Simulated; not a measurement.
# Ga6Hf4, r2SCAN: a self-consistent calculation at fixed positions

Program: an electronic-structure code (development build), plane waves with its own PAW datasets. The cell matches entry 1522706 of the Crystallography Open Database, at 1.043 times its volume per atom.

## Input

Lengths are in Å, energies in eV and positions fractional. Keys for the starting density, mixing and convergence are left out.

```yaml
crystal:
  lattice:
    - [-4.767232, 0.0, 2.774547]
    - [4.767232, 0.0, 2.774547]
    - [0.0, 6.911015, 2.774547]
  atoms:
    - { symbol: Ga, position: [0.62, 0.62, 0.0] }
    - { symbol: Ga, position: [0.37, 0.87, 0.5] }
    - { symbol: Hf, position: [0.767, 0.125, 0.108] }
    - { symbol: Hf, position: [0.233, 0.875, 0.892] }
    - { symbol: Hf, position: [0.875, 0.017, 0.608] }
    - { symbol: Hf, position: [0.625, 0.483, 0.392] }
    - { symbol: Ga, position: [0.195, 0.565, 0.24] }
    - { symbol: Ga, position: [0.805, 0.435, 0.76] }
    - { symbol: Ga, position: [0.315, 0.445, 0.74] }
    - { symbol: Ga, position: [0.185, 0.055, 0.26] }
kpoints:
  mp_grid: { grid: [4, 4, 3], shift: [0.0, 0.0, 0.0] }
magnetization:
  spin_polarized: false
scf:
  occupations: { method: tetrahedron }
  lower_state_search: "off"
hamiltonian:
  pseudopotentials: { kind: paw }
  xc: r2scan
basis:
  ecutwfc: 500
```

## Result

- Free energy: -85678.8060 eV per cell, -8567.8806 eV per atom (its zero depends on the PAW datasets)
- Valence electrons: 182
- k-points at the start of the run: 17
- Spin: not polarised

Electrons near each atom are the smooth valence density's integral over a sphere (radii in Å: Ga 1.40, Hf 1.40). The spheres may overlap, only waves up to 11 Å⁻¹ are summed, and the values aren't ionic charges.

| Atom | Electrons |
|---|---|
| Ga 1 | 12.28 |
| Ga 2 | 12.28 |
| Hf 3 | 23.86 |
| Hf 4 | 23.86 |
| Hf 5 | 23.86 |
| Hf 6 | 23.86 |
| Ga 7 | 12.30 |
| Ga 8 | 12.30 |
| Ga 9 | 12.30 |
| Ga 10 | 12.30 |

Long-wave Fourier components of the smooth valence density, as its integral over the cell times exp(-iG·r), in electrons:

| h k l | d, Å | Re | Im |
|---|---|---|---|
| 0 1 0 | 4.531 | 9.78 | 3.45 |
| 0 1 1 | 4.531 | -3.45 | 9.78 |
| 1 0 0 | 4.531 | -3.45 | 9.78 |
| 1 0 1 | 4.531 | 9.78 | 3.45 |
| 1 -1 1 | 3.924 | -20.6 | 0.00 |
| 1 -1 -1 | 3.924 | -20.6 | 0.00 |
| 0 0 2 | 3.455 | -3.29 | 0.00 |
| 0 1 2 | 3.323 | -1.92 | -14.4 |
| 0 1 -1 | 3.323 | 14.4 | -1.92 |
| 1 0 2 | 3.323 | 14.4 | -1.92 |
| 1 0 -1 | 3.323 | -1.92 | -14.4 |
| 1 -1 2 | 2.798 | 53.3 | 0.00 |
| 1 -1 -2 | 2.798 | -53.3 | 0.00 |
| 1 -2 0 | 2.704 | -28.3 | 19.6 |

This state isn't known to be the ground state.
